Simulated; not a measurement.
# Gd2Se6Ag2K2, r2SCAN +U: a self-consistent calculation at fixed positions

Program: an electronic-structure code (development build), plane waves with its own PAW datasets. The cell is disordered. It was generated, and needn't be a real material.

## Input

Lengths are in Å, energies in eV and positions fractional. Keys for the starting density, mixing and convergence are left out.

```yaml
crystal:
  lattice:
    - [6.415167, 0.095769, 0.021602]
    - [0.194389, 5.6876, 0.992557]
    - [1.237608, -0.088368, 8.893584]
  symmetry: { detect: false, time_reversal: true }
  atoms:
    - { symbol: Gd, position: [0.175303, 0.494664, 0.294799] }
    - { symbol: Gd, position: [0.100654, 0.052949, 0.117568] }
    - { symbol: Se, position: [0.846862, 0.600854, 0.558203] }
    - { symbol: Se, position: [0.840274, 0.128975, 0.448831] }
    - { symbol: Se, position: [0.119437, 0.398188, 0.805188] }
    - { symbol: Se, position: [0.601774, 0.273207, 0.677588] }
    - { symbol: Ag, position: [0.227941, 0.787328, 0.539474] }
    - { symbol: Ag, position: [0.894771, 0.940345, 0.82528] }
    - { symbol: Se, position: [0.463542, 0.062361, 0.316479] }
    - { symbol: Se, position: [0.694244, 0.781509, 0.161496] }
    - { symbol: K, position: [0.402214, 0.820431, 0.834869] }
    - { symbol: K, position: [0.650087, 0.334479, 0.011104] }
kpoints:
  mp_grid: { grid: [3, 3, 2], shift: [0.5, 0.0, 0.5] }
magnetization:
  spin_polarized: false
scf:
  occupations: { method: fermi_dirac }
hamiltonian:
  pseudopotentials: { kind: paw }
  xc: r2scan
  hubbard:
    projectors: all-electron-ortho-atomic
    sites: [{ species: Gd, l: f, u_eff: 2.01 }]
basis:
  ecutwfc: 500
```

## Result

- Free energy: -69841.3212 eV per cell, -5820.1101 eV per atom (its zero depends on the PAW datasets)
- Energy extrapolated to zero smearing: -69841.2114 eV per cell
- Valence electrons: 188
- k-points at the start of the run: 9
- Spin: not polarised

Electrons near each atom are the smooth valence density's integral over a sphere (radii in Å: Gd 1.40, Se 1.40, Ag 1.40, K 1.40). The spheres may overlap, only waves up to 11 Å⁻¹ are summed, and the values aren't ionic charges.

| Atom | Electrons |
|---|---|
| Gd 1 | 15.88 |
| Gd 2 | 15.90 |
| Se 3 | 14.94 |
| Se 4 | 14.89 |
| Se 5 | 14.90 |
| Se 6 | 14.97 |
| Ag 7 | 17.97 |
| Ag 8 | 17.89 |
| Se 9 | 15.02 |
| Se 10 | 14.96 |
| K 11 | 7.90 |
| K 12 | 7.92 |

Eigenvalues of the Hubbard occupation matrices (for one spin):

- Gd 1 4f: 0.00 0.00 0.00 0.97 0.98 0.98 0.99
- Gd 2 4f: 0.00 0.00 0.00 0.97 0.98 0.98 0.99

Long-wave Fourier components of the smooth valence density, as its integral over the cell times exp(-iG·r), in electrons:

| h k l | d, Å | Re | Im |
|---|---|---|---|
| 0 0 1 | 8.775 | -17.6 | 1.68 |
| 1 0 0 | 6.350 | 20.8 | 5.75 |
| 0 1 0 | 5.696 | 18.9 | 1.31 |
| 1 0 1 | 5.509 | -9.75 | 10.6 |
| 0 1 1 | 5.170 | 12.0 | -15.9 |
| 1 0 -1 | 4.843 | 9.94 | -8.84 |
| 0 1 -1 | 4.463 | 7.30 | 6.90 |
| 0 0 2 | 4.388 | -14.9 | -0.88 |
| 1 1 0 | 4.296 | 2.31 | 15.9 |
| 1 1 1 | 4.229 | -16.9 | 12.3 |
| 1 -1 0 | 4.186 | -11.1 | 4.27 |
| 1 0 2 | 3.862 | 22.6 | 17.7 |
| 1 -1 -1 | 3.821 | 30.5 | 17.0 |
| 0 1 2 | 3.781 | 14.8 | 17.7 |

This state isn't known to be the ground state.
